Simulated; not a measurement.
# Ni9Eu2, r2SCAN: a self-consistent calculation at fixed positions

Program: an electronic-structure code (development build), plane waves with its own PAW datasets. The cell is a crystal's, with a point defect. It was generated, and needn't be a real material.

## Input

Lengths are in Å, energies in eV and positions fractional. Keys for the starting density, mixing and convergence are left out.

```yaml
crystal:
  lattice:
    - [2.421512, 4.345001, 0.114175]
    - [-2.483927, 4.381036, 0.049059]
    - [0.104823, 0.151712, 8.445584]
  atoms:
    - { symbol: Ni, position: [0.47766, 0.525563, 0.293159] }
    - { symbol: Ni, position: [0.483034, 0.509833, 0.742792] }
    - { symbol: Ni, position: [0.512409, 0.960584, 0.252136] }
    - { symbol: Ni, position: [0.521008, 0.970701, 0.746448] }
    - { symbol: Ni, position: [0.013441, 0.457193, 0.274161] }
    - { symbol: Eu, position: [0.011009, 0.021129, 0.994679] }
    - { symbol: Eu, position: [0.942109, 0.026924, 0.470509] }
    - { symbol: Ni, position: [0.347936, 0.300934, 0.993252] }
    - { symbol: Ni, position: [0.301284, 0.318006, 0.509418] }
    - { symbol: Ni, position: [0.673976, 0.616717, 8.3e-05] }
    - { symbol: Ni, position: [0.630992, 0.672631, 0.497752] }
kpoints:
  mp_grid: { grid: [4, 4, 2], shift: [0.0, 0.5, 0.5] }
magnetization:
  spin_polarized: false
scf:
  occupations: { method: fermi_dirac, width: 0.0113 }
hamiltonian:
  pseudopotentials: { kind: paw }
  xc: r2scan
basis:
  ecutwfc: 500
```

## Result

- Free energy: -70151.3967 eV per cell, -6377.3997 eV per atom (its zero depends on the PAW datasets)
- Energy extrapolated to zero smearing: -70151.3919 eV per cell
- Valence electrons: 196
- k-points at the start of the run: 16
- Spin: not polarised

Electrons near each atom are the smooth valence density's integral over a sphere (radii in Å: Ni 1.38, Eu 1.40). The spheres may overlap, only waves up to 11 Å⁻¹ are summed, and the values aren't ionic charges.

| Atom | Electrons |
|---|---|
| Ni 1 | 17.81 |
| Ni 2 | 17.51 |
| Ni 3 | 17.73 |
| Ni 4 | 17.52 |
| Ni 5 | 17.72 |
| Eu 6 | 14.74 |
| Eu 7 | 14.75 |
| Ni 8 | 17.51 |
| Ni 9 | 17.63 |
| Ni 10 | 17.54 |
| Ni 11 | 17.85 |

Long-wave Fourier components of the smooth valence density, as its integral over the cell times exp(-iG·r), in electrons:

| h k l | d, Å | Re | Im |
|---|---|---|---|
| 0 0 1 | 8.439 | -8.38 | -17.3 |
| 1 1 0 | 4.361 | -20.6 | -12.7 |
| 0 1 0 | 4.302 | -21.4 | -2.57 |
| 1 0 0 | 4.247 | -54.1 | -0.58 |
| 0 0 2 | 4.220 | 11.1 | 16.2 |
| 1 1 1 | 3.934 | -4.88 | 9.76 |
| 1 0 1 | 3.857 | 3.06 | -17.2 |
| 0 1 -1 | 3.840 | 4.24 | -15.3 |
| 0 1 1 | 3.826 | 3.57 | 7.95 |
| 1 1 -1 | 3.817 | 7.75 | -14.7 |
| 1 0 -1 | 3.733 | 3.36 | 17.5 |
| 1 1 2 | 3.090 | 8.11 | 5.53 |
| 1 0 2 | 3.056 | 28.8 | 4.11 |
| 0 1 -2 | 3.020 | 2.98 | -6.23 |

This state isn't known to be the ground state.
